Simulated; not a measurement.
# Hg6Lu2, PBE: a self-consistent calculation at fixed positions

Program: an electronic-structure code (development build), plane waves with its own PAW datasets. The cell is a known structure type with other elements put in, then strained and with its atoms displaced. It was generated, and needn't be a real material.

## Input

Lengths are in Å, energies in eV and positions fractional. Keys for the starting density, mixing and convergence are left out.

```yaml
crystal:
  lattice:
    - [3.66436, 5.482021, 0.057889]
    - [3.647979, -5.4709, -0.038976]
    - [-0.012638, -0.043942, -4.974984]
  atoms:
    - { symbol: Hg, position: [0.302187, 0.11536, 0.749613] }
    - { symbol: Hg, position: [0.697523, 0.886424, 0.25023] }
    - { symbol: Hg, position: [0.118206, 0.3101, 0.244945] }
    - { symbol: Hg, position: [0.875102, 0.684676, 0.741486] }
    - { symbol: Lu, position: [0.368588, 0.618322, 0.742255] }
    - { symbol: Lu, position: [0.638258, 0.369112, 0.254544] }
    - { symbol: Hg, position: [0.826758, 0.1786, 0.758029] }
    - { symbol: Hg, position: [0.179658, 0.819742, 0.257125] }
kpoints:
  mp_grid: { grid: [3, 3, 4], shift: [0.0, 0.0, 0.5] }
magnetization:
  spin_polarized: false
scf:
  occupations: { method: fermi_dirac }
  lower_state_search: "off"
hamiltonian:
  pseudopotentials: { kind: paw }
  xc: pbe
basis:
  ecutwfc: 420
```

## Result

- Free energy: -112347.4712 eV per cell, -14043.4339 eV per atom (its zero depends on the PAW datasets)
- Energy extrapolated to zero smearing: -112347.3966 eV per cell
- Valence electrons: 170
- k-points at the start of the run: 18
- Spin: not polarised

Electrons near each atom are the smooth valence density's integral over a sphere (radii in Å: Hg 1.40, Lu 1.40). The spheres may overlap, only waves up to 11 Å⁻¹ are summed, and the values aren't ionic charges.

| Atom | Electrons |
|---|---|
| Hg 1 | 18.58 |
| Hg 2 | 18.58 |
| Hg 3 | 18.59 |
| Hg 4 | 18.59 |
| Lu 5 | 22.67 |
| Lu 6 | 22.67 |
| Hg 7 | 18.57 |
| Hg 8 | 18.56 |

Long-wave Fourier components of the smooth valence density, as its integral over the cell times exp(-iG·r), in electrons:

| h k l | d, Å | Re | Im |
|---|---|---|---|
| 1 0 0 | 6.090 | 0.30 | 0.84 |
| 0 1 0 | 6.073 | -3.44 | -1.54 |
| 1 -1 0 | 5.476 | 1.71 | 0.83 |
| 0 0 1 | 4.974 | -1.98 | -0.04 |
| 1 0 -1 | 3.879 | -9.10 | 1.17 |
| 0 1 1 | 3.859 | -6.99 | -4.15 |
| 0 1 -1 | 3.838 | 9.42 | -1.18 |
| 1 0 1 | 3.826 | 10.8 | 0.17 |
| 1 -1 -1 | 3.715 | 6.58 | -1.34 |
| 1 1 0 | 3.656 | 15.1 | -0.62 |
| 1 -1 1 | 3.650 | -6.80 | 5.02 |
| 2 -1 0 | 3.270 | -0.63 | -0.72 |
| 1 -2 0 | 3.262 | -2.36 | -1.28 |
| 2 0 0 | 3.045 | -38.4 | 0.80 |

This state isn't known to be the ground state.
